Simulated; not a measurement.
# Cs4F8O2S2, r2SCAN: a self-consistent calculation at fixed positions

Program: an electronic-structure code (development build), plane waves with its own PAW datasets. The cell is a known structure type with other elements put in, at an estimated volume. It was generated, and needn't be a real material.

## Input

Lengths are in Å, energies in eV and positions fractional. Keys for the starting density, mixing and convergence are left out.

```yaml
crystal:
  lattice:
    - [6.56227, 0.0, 0.0]
    - [3.281135, -7.175075, 0.0]
    - [0.0, 0.0, -7.028735]
  atoms:
    - { symbol: Cs, position: [0.56461, 0.87078, 0.75] }
    - { symbol: Cs, position: [0.43539, 0.12922, 0.25] }
    - { symbol: F, position: [0.114, 0.2166, 0.9481] }
    - { symbol: F, position: [0.886, 0.7834, 0.4481] }
    - { symbol: F, position: [0.3306, 0.7834, 0.0519] }
    - { symbol: F, position: [0.6694, 0.2166, 0.5519] }
    - { symbol: F, position: [0.886, 0.7834, 0.0519] }
    - { symbol: F, position: [0.114, 0.2166, 0.5519] }
    - { symbol: F, position: [0.6694, 0.2166, 0.9481] }
    - { symbol: F, position: [0.3306, 0.7834, 0.4481] }
    - { symbol: Cs, position: [0.24244, 0.51512, 0.75] }
    - { symbol: Cs, position: [0.75756, 0.48488, 0.25] }
    - { symbol: O, position: [0.7729, 0.4542, 0.75] }
    - { symbol: O, position: [0.2271, 0.5458, 0.25] }
    - { symbol: S, position: [0.89406, 0.21188, 0.75] }
    - { symbol: S, position: [0.10594, 0.78812, 0.25] }
kpoints:
  mp_grid: { grid: [3, 3, 3], shift: [0.0, 0.0, 0.5] }
magnetization:
  spin_polarized: false
scf:
  occupations: { method: fermi_dirac }
  lower_state_search: "off"
hamiltonian:
  pseudopotentials: { kind: paw }
  xc: r2scan
basis:
  ecutwfc: 500
```

## Result

- Free energy: -32174.7069 eV per cell, -2010.9192 eV per atom (its zero depends on the PAW datasets)
- Energy extrapolated to zero smearing: -32174.7069 eV per cell
- Valence electrons: 116
- k-points at the start of the run: 8
- Spin: not polarised

Electrons near each atom are the smooth valence density's integral over a sphere (radii in Å: Cs 1.40, F 0.96, O 0.95, S 1.32). The spheres may overlap, only waves up to 11 Å⁻¹ are summed, and the values aren't ionic charges.

| Atom | Electrons |
|---|---|
| Cs 1 | 6.70 |
| Cs 2 | 6.70 |
| F 3 | 6.66 |
| F 4 | 6.66 |
| F 5 | 6.66 |
| F 6 | 6.66 |
| F 7 | 6.66 |
| F 8 | 6.66 |
| F 9 | 6.66 |
| F 10 | 6.66 |
| Cs 11 | 6.69 |
| Cs 12 | 6.69 |
| O 13 | 5.57 |
| O 14 | 5.57 |
| S 15 | 5.28 |
| S 16 | 5.28 |

Long-wave Fourier components of the smooth valence density, as its integral over the cell times exp(-iG·r), in electrons:

| h k l | d, Å | Re | Im |
|---|---|---|---|
| 0 1 0 | 7.175 | -1.95 | 0.00 |
| 1 0 0 | 5.968 | 4.48 | 0.00 |
| 1 1 0 | 5.968 | 4.48 | 0.00 |
| 0 1 1 | 5.021 | 17.7 | 0.00 |
| 0 1 -1 | 5.021 | -17.7 | 0.00 |
| 1 0 1 | 4.549 | -10.5 | 0.00 |
| 1 0 -1 | 4.549 | 10.5 | 0.00 |
| 1 1 1 | 4.549 | 10.5 | 0.00 |
| 1 1 -1 | 4.549 | -10.5 | 0.00 |
| 1 2 0 | 3.865 | -15.1 | 0.00 |
| 1 -1 0 | 3.865 | -15.1 | 0.00 |
| 0 2 0 | 3.587 | -32.4 | 0.00 |
| 0 0 2 | 3.514 | 6.56 | 0.00 |
| 1 2 1 | 3.387 | 12.8 | 0.00 |

This state isn't known to be the ground state.
